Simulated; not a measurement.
# O6K2MoNb, r2SCAN: a self-consistent calculation at fixed positions

Program: an electronic-structure code (development build), plane waves with its own PAW datasets. The cell is a known structure type with other elements put in, at an estimated volume. It was generated, and needn't be a real material.

## Input

Lengths are in Å, energies in eV and positions fractional. Keys for the starting density, mixing and convergence are left out.

```yaml
crystal:
  lattice:
    - [0.0, 4.11556942, 4.11556942]
    - [4.11556942, 0.0, 4.11556942]
    - [4.11556942, 4.11556942, 0.0]
  atoms:
    - { symbol: O, position: [0.736, 0.264, 0.264] }
    - { symbol: O, position: [0.264, 0.736, 0.264] }
    - { symbol: O, position: [0.264, 0.736, 0.736] }
    - { symbol: O, position: [0.736, 0.264, 0.736] }
    - { symbol: O, position: [0.264, 0.264, 0.736] }
    - { symbol: O, position: [0.736, 0.736, 0.264] }
    - { symbol: K, position: [0.25, 0.25, 0.25] }
    - { symbol: K, position: [0.75, 0.75, 0.75] }
    - { symbol: Mo, position: [0.5, 0.5, 0.5] }
    - { symbol: Nb, position: [0.0, 0.0, 0.0] }
kpoints:
  mp_grid: { grid: [4, 4, 4], shift: [0.0, 0.0, 0.0] }
magnetization:
  spin_polarized: false
scf:
  occupations: { method: fermi_dirac }
  lower_state_search: "off"
hamiltonian:
  pseudopotentials: { kind: paw }
  xc: r2scan
basis:
  ecutwfc: 500
```

## Result

- Free energy: -16035.4414 eV per cell, -1603.5441 eV per atom (its zero depends on the PAW datasets)
- Energy extrapolated to zero smearing: -16035.3896 eV per cell
- Valence electrons: 81
- k-points at the start of the run: 8
- Spin: not polarised

Electrons near each atom are the smooth valence density's integral over a sphere (radii in Å: O 0.95, K 1.40, Mo 1.40, Nb 1.40). The spheres may overlap, only waves up to 11 Å⁻¹ are summed, and the values aren't ionic charges.

| Atom | Electrons |
|---|---|
| O 1 | 5.70 |
| O 2 | 5.70 |
| O 3 | 5.70 |
| O 4 | 5.70 |
| O 5 | 5.70 |
| O 6 | 5.70 |
| K 7 | 7.87 |
| K 8 | 7.87 |
| Mo 9 | 13.44 |
| Nb 10 | 11.02 |

Long-wave Fourier components of the smooth valence density, as its integral over the cell times exp(-iG·r), in electrons:

| h k l | d, Å | Re | Im |
|---|---|---|---|
| 0 0 1 | 4.752 | -3.89 | 0.00 |
| 0 1 0 | 4.752 | -3.89 | 0.00 |
| 1 0 0 | 4.752 | -3.89 | 0.00 |
| 1 1 1 | 4.752 | -3.89 | 0.00 |
| 0 1 1 | 4.116 | 16.0 | 0.00 |
| 1 0 1 | 4.116 | 16.0 | 0.00 |
| 1 1 0 | 4.116 | 16.0 | 0.00 |
| 0 1 -1 | 2.910 | 14.7 | 0.00 |
| 1 0 -1 | 2.910 | 14.7 | 0.00 |
| 1 1 2 | 2.910 | 14.7 | 0.00 |
| 1 2 1 | 2.910 | 14.7 | 0.00 |
| 1 -1 0 | 2.910 | 14.7 | 0.00 |
| 2 1 1 | 2.910 | 14.7 | 0.00 |
| 0 1 2 | 2.482 | -0.09 | 0.00 |

This state isn't known to be the ground state.
